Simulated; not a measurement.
# O4Rh2, a composed functional: a self-consistent calculation at fixed positions

Program: an electronic-structure code (development build), plane waves with its own PAW datasets. The cell matches entry 1538934 of the Crystallography Open Database, at 1.020 times its volume per atom.

## Input

Lengths are in Å, energies in eV and positions fractional. Keys for the starting density, mixing and convergence are left out.

```yaml
crystal:
  lattice:
    - [4.518694, 0.0, 0.0]
    - [0.0, 4.518694, 0.0]
    - [0.0, 0.0, 3.11044]
  atoms:
    - { symbol: O, position: [0.307, 0.307, 0.0] }
    - { symbol: O, position: [0.193, 0.807, 0.5] }
    - { symbol: O, position: [0.693, 0.693, 0.0] }
    - { symbol: O, position: [0.807, 0.193, 0.5] }
    - { symbol: Rh, position: [0.0, 0.0, 0.0], spin: 1.0 }
    - { symbol: Rh, position: [0.5, 0.5, 0.5], spin: 1.0 }
kpoints:
  mp_grid: { grid: [4, 4, 6], shift: [0, 0, 0] }
magnetization:
  spin_polarized: true
scf:
  occupations: { method: gaussian, width: 0.0154 }
hamiltonian:
  pseudopotentials: { kind: paw }
  xc:
    exchange: hjs_pbesol
    correlation: pbesol
    exx: { coeff: 0.247, omega: 0.225 }
total_charge: 1
basis:
  ecutwfc: 420
```

## Result

- Free energy: -14971.8135 eV per cell, -2495.3022 eV per atom (its zero depends on the PAW datasets)
- Energy extrapolated to zero smearing: -14971.8135 eV per cell
- Valence electrons: 57
- k-points at the start of the run: 24
- Spin: collinear
- Total spin moment of the cell: about 0.0 μB

Electrons near each atom are the smooth valence density's integral over a sphere (radii in Å: O 0.95, Rh 1.40). The spheres may overlap, only waves up to 11 Å⁻¹ are summed, and the values aren't ionic charges. The spin moments are the program's own, from other spheres that don't overlap.

| Atom | Electrons | Spin moment, μB |
|---|---|---|
| O 1 | 5.62 | -0.08 |
| O 2 | 5.62 | 0.08 |
| O 3 | 5.62 | -0.08 |
| O 4 | 5.62 | 0.08 |
| Rh 5 | 16.62 | 0.61 |
| Rh 6 | 16.62 | -0.61 |

Long-wave Fourier components of the smooth valence density, as its integral over the cell times exp(-iG·r), in electrons:

| h k l | d, Å | Re | Im |
|---|---|---|---|
| 1 1 0 | 3.195 | 23.9 | 0.00 |
| 1 -1 0 | 3.195 | 23.9 | 0.00 |
| 0 1 1 | 2.562 | 12.5 | 0.00 |
| 0 1 -1 | 2.562 | 12.5 | 0.00 |
| 1 0 1 | 2.562 | 12.5 | 0.00 |
| 1 0 -1 | 2.562 | 12.5 | 0.00 |
| 0 2 0 | 2.259 | 5.36 | 0.00 |
| 2 0 0 | 2.259 | 5.36 | 0.00 |
| 1 1 1 | 2.229 | -11.8 | 0.00 |
| 1 1 -1 | 2.229 | -11.8 | 0.00 |
| 1 -1 1 | 2.229 | 11.8 | 0.00 |
| 1 -1 -1 | 2.229 | 11.8 | 0.00 |
| 1 2 0 | 2.021 | 7.42 | 0.00 |
| 1 -2 0 | 2.021 | -7.42 | 0.00 |

This state isn't known to be the ground state.
